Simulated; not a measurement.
# SeRe, HSE06: a self-consistent calculation at fixed positions

Program: an electronic-structure code (development build), plane waves with its own PAW datasets. The cell is a known structure type with other elements put in, at an estimated volume. It was generated, and needn't be a real material.

## Input

Lengths are in Å, energies in eV and positions fractional. Keys for the starting density, mixing and convergence are left out.

```yaml
crystal:
  lattice:
    - [0.0, 2.859954, 2.859954]
    - [2.859954, 0.0, 2.859954]
    - [2.859954, 2.859954, 0.0]
  atoms:
    - { symbol: Se, position: [0.0, 0.0, 0.0] }
    - { symbol: Re, position: [0.25, 0.25, 0.25] }
kpoints:
  mp_grid: { grid: [3, 3, 3], shift: [0, 0, 0] }
magnetization:
  spin_polarized: false
scf:
  occupations: { method: gaussian, width: 0.069 }
hamiltonian:
  pseudopotentials: { kind: paw }
  xc: hse06
basis:
  ecutwfc: 420
```

## Result

The hybrid ran on the mesh above. Its free energy and density were then corrected to a 5×5×5 mesh, by adding the change that a PBE run showed between the two meshes.

- Free energy: -16337.7861 eV per cell, -8168.8931 eV per atom (its zero depends on the PAW datasets)
- Valence electrons: 31
- k-points at the start of the run: 4
- Spin: not polarised

Electrons near each atom are the smooth valence density's integral over a sphere (radii in Å: Se 1.40, Re 1.40). The spheres may overlap, only waves up to 11 Å⁻¹ are summed, and the values aren't ionic charges.

| Atom | Electrons |
|---|---|
| Se 1 | 15.41 |
| Re 2 | 13.56 |

Long-wave Fourier components of the smooth valence density, as its integral over the cell times exp(-iG·r), in electrons:

| h k l | d, Å | Re | Im |
|---|---|---|---|
| 0 0 1 | 3.302 | 11.5 | -9.00 |
| 0 1 0 | 3.302 | 11.5 | -9.00 |
| 1 0 0 | 3.302 | 11.5 | -9.00 |
| 1 1 1 | 3.302 | 11.5 | 9.00 |
| 0 1 1 | 2.860 | 2.65 | 0.00 |
| 1 0 1 | 2.860 | 2.65 | 0.00 |
| 1 1 0 | 2.860 | 2.65 | 0.00 |
| 0 1 -1 | 2.022 | 12.5 | 0.00 |
| 1 0 -1 | 2.022 | 12.5 | 0.00 |
| 1 1 2 | 2.022 | 12.5 | 0.00 |
| 1 2 1 | 2.022 | 12.5 | 0.00 |
| 1 -1 0 | 2.022 | 12.5 | 0.00 |
| 2 1 1 | 2.022 | 12.5 | 0.00 |
| 0 1 2 | 1.725 | 6.54 | 3.33 |

This state isn't known to be the ground state.
